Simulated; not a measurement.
# Cs2O, PBEsol with spin-orbit coupling: a self-consistent calculation at fixed positions

Program: an electronic-structure code (development build), plane waves with its own PAW datasets. The cell matches entry 9009127 of the Crystallography Open Database, at 1.033 times its volume per atom.

## Input

Lengths are in Å, energies in eV and positions fractional. Keys for the starting density, mixing and convergence are left out.

```yaml
crystal:
  lattice:
    - [2.15110977, 1.24194242, 6.39874288]
    - [-2.15110977, 1.24194242, 6.39874288]
    - [0.0, -2.48388483, 6.39874288]
  atoms:
    - { symbol: Cs, position: [0.256, 0.256, 0.256] }
    - { symbol: Cs, position: [0.744, 0.744, 0.744] }
    - { symbol: O, position: [0.0, 0.0, 0.0] }
kpoints:
  mp_grid: { grid: [5, 5, 5], shift: [0.0, 0.0, 0.0] }
magnetization:
  noncollinear: true
  spin_orbit: true
scf:
  occupations: { method: fermi_dirac, width: 0.1325 }
hamiltonian:
  pseudopotentials: { kind: paw_fr }
  xc: pbesol
basis:
  ecutwfc: 420
```

## Result

- Free energy: -11741.3798 eV per cell, -3913.7933 eV per atom (its zero depends on the PAW datasets)
- Energy extrapolated to zero smearing: -11741.3775 eV per cell
- Valence electrons: 24
- k-points at the start of the run: 19
- Spin: spinor wavefunctions, with every site's spin moment under 0.01 μB

Electrons near each atom are the smooth valence density's integral over a sphere (radii in Å: Cs 1.40, O 0.95). The spheres may overlap, only waves up to 11 Å⁻¹ are summed, and the values aren't ionic charges.

| Atom | Electrons |
|---|---|
| Cs 1 | 6.70 |
| Cs 2 | 6.70 |
| O 3 | 5.48 |

Long-wave Fourier components of the smooth valence density, as its integral over the cell times exp(-iG·r), in electrons:

| h k l | d, Å | Re | Im |
|---|---|---|---|
| 1 1 1 | 6.399 | 7.59 | 0.00 |
| 0 1 0 | 3.658 | 4.97 | 0.00 |
| 1 0 0 | 3.658 | 4.97 | 0.00 |
| 0 0 1 | 3.658 | 4.97 | 0.00 |
| 1 1 0 | 3.473 | -2.72 | 0.00 |
| 0 1 1 | 3.473 | -2.72 | 0.00 |
| 1 0 1 | 3.473 | -2.72 | 0.00 |
| 2 2 2 | 3.199 | -1.90 | 0.00 |
| 1 2 1 | 2.943 | 10.2 | 0.00 |
| 2 1 1 | 2.943 | 10.2 | 0.00 |
| 1 1 2 | 2.943 | 10.2 | 0.00 |
| 2 2 1 | 2.674 | 3.43 | 0.00 |
| 2 1 2 | 2.674 | 3.43 | 0.00 |
| 1 2 2 | 2.674 | 3.43 | 0.00 |

This state isn't known to be the ground state.
